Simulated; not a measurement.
# O8Cd4Mn2, a composed functional: a self-consistent calculation at fixed positions

Program: an electronic-structure code (development build), plane waves with its own PAW datasets. The cell is a known structure type with other elements put in, at an estimated volume. It was generated, and needn't be a real material.

## Input

Lengths are in Å, energies in eV and positions fractional. Keys for the starting density, mixing and convergence are left out.

```yaml
crystal:
  lattice:
    - [5.28613233, 0.0, 0.0]
    - [0.0, 9.42468001, 0.0]
    - [0.0, 0.0, 3.04338611]
  atoms:
    - { symbol: O, position: [0.37, 0.31, 0.0] }
    - { symbol: O, position: [0.63, 0.69, 0.0] }
    - { symbol: O, position: [0.87, 0.19, 0.0] }
    - { symbol: O, position: [0.13, 0.81, 0.0] }
    - { symbol: Cd, position: [0.058, 0.32, 0.5] }
    - { symbol: Cd, position: [0.942, 0.68, 0.5] }
    - { symbol: Cd, position: [0.558, 0.18, 0.5] }
    - { symbol: Cd, position: [0.442, 0.82, 0.5] }
    - { symbol: Mn, position: [0.0, 0.0, 0.0] }
    - { symbol: Mn, position: [0.5, 0.5, 0.0] }
    - { symbol: O, position: [0.21, 0.05, 0.5] }
    - { symbol: O, position: [0.79, 0.95, 0.5] }
    - { symbol: O, position: [0.71, 0.45, 0.5] }
    - { symbol: O, position: [0.29, 0.55, 0.5] }
kpoints:
  mp_grid: { grid: [4, 2, 6], shift: [0.5, 0.5, 0.0] }
magnetization:
  spin_polarized: false
scf:
  occupations: { method: fermi_dirac }
  lower_state_search: "off"
hamiltonian:
  pseudopotentials: { kind: paw }
  xc: { exchange: slater, correlation: pbe }
basis:
  ecutwfc: 420
```

## Result

- Free energy: -44259.6198 eV per cell, -3161.4014 eV per atom (its zero depends on the PAW datasets)
- Energy extrapolated to zero smearing: -44259.3646 eV per cell
- Valence electrons: 158
- k-points at the start of the run: 8
- Spin: not polarised

Electrons near each atom are the smooth valence density's integral over a sphere (radii in Å: O 0.95, Cd 1.40, Mn 1.40). The spheres may overlap, only waves up to 11 Å⁻¹ are summed, and the values aren't ionic charges.

| Atom | Electrons |
|---|---|
| O 1 | 5.63 |
| O 2 | 5.63 |
| O 3 | 5.63 |
| O 4 | 5.63 |
| Cd 5 | 18.96 |
| Cd 6 | 18.96 |
| Cd 7 | 18.96 |
| Cd 8 | 18.96 |
| Mn 9 | 15.68 |
| Mn 10 | 15.68 |
| O 11 | 5.58 |
| O 12 | 5.58 |
| O 13 | 5.58 |
| O 14 | 5.58 |

Long-wave Fourier components of the smooth valence density, as its integral over the cell times exp(-iG·r), in electrons:

| h k l | d, Å | Re | Im |
|---|---|---|---|
| 0 2 0 | 4.712 | -15.8 | 0.00 |
| 1 1 0 | 4.610 | 8.99 | 0.00 |
| 1 -1 0 | 4.610 | 8.99 | 0.00 |
| 1 2 0 | 3.518 | 14.9 | 0.00 |
| 1 -2 0 | 3.518 | -14.9 | 0.00 |
| 0 0 1 | 3.043 | -33.6 | 0.00 |
| 1 3 0 | 2.701 | 56.4 | 0.00 |
| 1 -3 0 | 2.701 | 56.4 | 0.00 |
| 2 0 0 | 2.643 | 40.2 | 0.00 |
| 0 2 1 | 2.557 | 24.8 | 0.00 |
| 0 2 -1 | 2.557 | 24.8 | 0.00 |
| 2 1 0 | 2.545 | -16.5 | 0.00 |
| 2 -1 0 | 2.545 | 16.5 | 0.00 |
| 1 1 1 | 2.540 | 37.5 | 0.00 |

This state isn't known to be the ground state.
